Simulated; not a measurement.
# Ga4Ti2Er, PBE +U: a self-consistent calculation at fixed positions

Program: an electronic-structure code (development build), plane waves with its own PAW datasets. The cell matches entry 1524446 of the Crystallography Open Database, at 0.972 times its volume per atom.

## Input

Lengths are in Å, energies in eV and positions fractional. Keys for the starting density, mixing and convergence are left out.

```yaml
crystal:
  lattice:
    - [-3.32142211, 3.32142211, 2.70924231]
    - [3.32142211, -3.32142211, 2.70924231]
    - [3.32142211, 3.32142211, -2.70924231]
  atoms:
    - { symbol: Ga, position: [0.3, 0.3, 0.6], spin: 0.0 }
    - { symbol: Ga, position: [0.3, 0.7, 0.0], spin: 0.0 }
    - { symbol: Ga, position: [0.7, 0.7, 0.4], spin: 0.0 }
    - { symbol: Ga, position: [0.7, 0.3, 0.0], spin: 0.0 }
    - { symbol: Ti, position: [0.75, 0.25, 0.5], spin: 1.0 }
    - { symbol: Ti, position: [0.25, 0.75, 0.5], spin: -1.0 }
    - { symbol: Er, position: [0.0, 0.0, 0.0], spin: 3.0 }
kpoints:
  mp_grid: { grid: [4, 4, 4], shift: [0.0, 0.0, 0.0] }
magnetization:
  spin_polarized: true
scf:
  occupations: { method: fermi_dirac }
hamiltonian:
  pseudopotentials: { kind: paw }
  xc: pbe
  hubbard:
    projectors: all-electron-ortho-atomic
    sites:
      - { species: Er, l: f, u_eff: 2.88 }
      - { species: Ti, l: d, u_eff: 5.18 }
basis:
  ecutwfc: 420
```

## Result

- Free energy: -32212.8837 eV per cell, -4601.8405 eV per atom (its zero depends on the PAW datasets)
- Energy extrapolated to zero smearing: -32212.8253 eV per cell
- Valence electrons: 98
- k-points at the start of the run: 36 (the crystal's symmetry wasn't imposed)
- Spin: collinear
- Total spin moment of the cell: about 2.8 μB

Electrons near each atom are the smooth valence density's integral over a sphere (radii in Å: Ga 1.40, Ti 1.40, Er 1.40). The spheres may overlap, only waves up to 11 Å⁻¹ are summed, and the values aren't ionic charges. The spin moments are the program's own, from other spheres that don't overlap.

| Atom | Electrons | Spin moment, μB |
|---|---|---|
| Ga 1 | 12.33 | 0.00 |
| Ga 2 | 12.33 | 0.00 |
| Ga 3 | 12.33 | 0.00 |
| Ga 4 | 12.33 | 0.00 |
| Ti 5 | 10.98 | 1.37 |
| Ti 6 | 10.98 | -1.38 |
| Er 7 | 19.96 | 2.76 |

Long-wave Fourier components of the smooth valence density, as its integral over the cell times exp(-iG·r), in electrons:

| h k l | d, Å | Re | Im |
|---|---|---|---|
| 0 0 1 | 4.697 | 3.08 | 0.00 |
| 1 -1 0 | 4.697 | 3.09 | 0.00 |
| 0 1 0 | 4.199 | 4.20 | 0.00 |
| 0 1 -1 | 4.199 | 4.20 | 0.00 |
| 1 0 0 | 4.199 | 4.20 | 0.00 |
| 1 0 -1 | 4.199 | 4.20 | 0.00 |
| 1 1 -1 | 2.709 | 34.6 | 0.00 |
| 0 1 1 | 2.605 | 21.3 | 0.00 |
| 0 1 -2 | 2.605 | 21.3 | 0.00 |
| 1 0 1 | 2.605 | 21.3 | 0.00 |
| 1 0 -2 | 2.605 | 21.3 | 0.00 |
| 1 -2 0 | 2.605 | 21.3 | 0.00 |
| 1 -2 1 | 2.605 | 21.3 | 0.00 |
| 2 -1 0 | 2.605 | 21.3 | 0.00 |

This state isn't known to be the ground state. An open f shell has many self-consistent states, and a run often ends in a higher one.
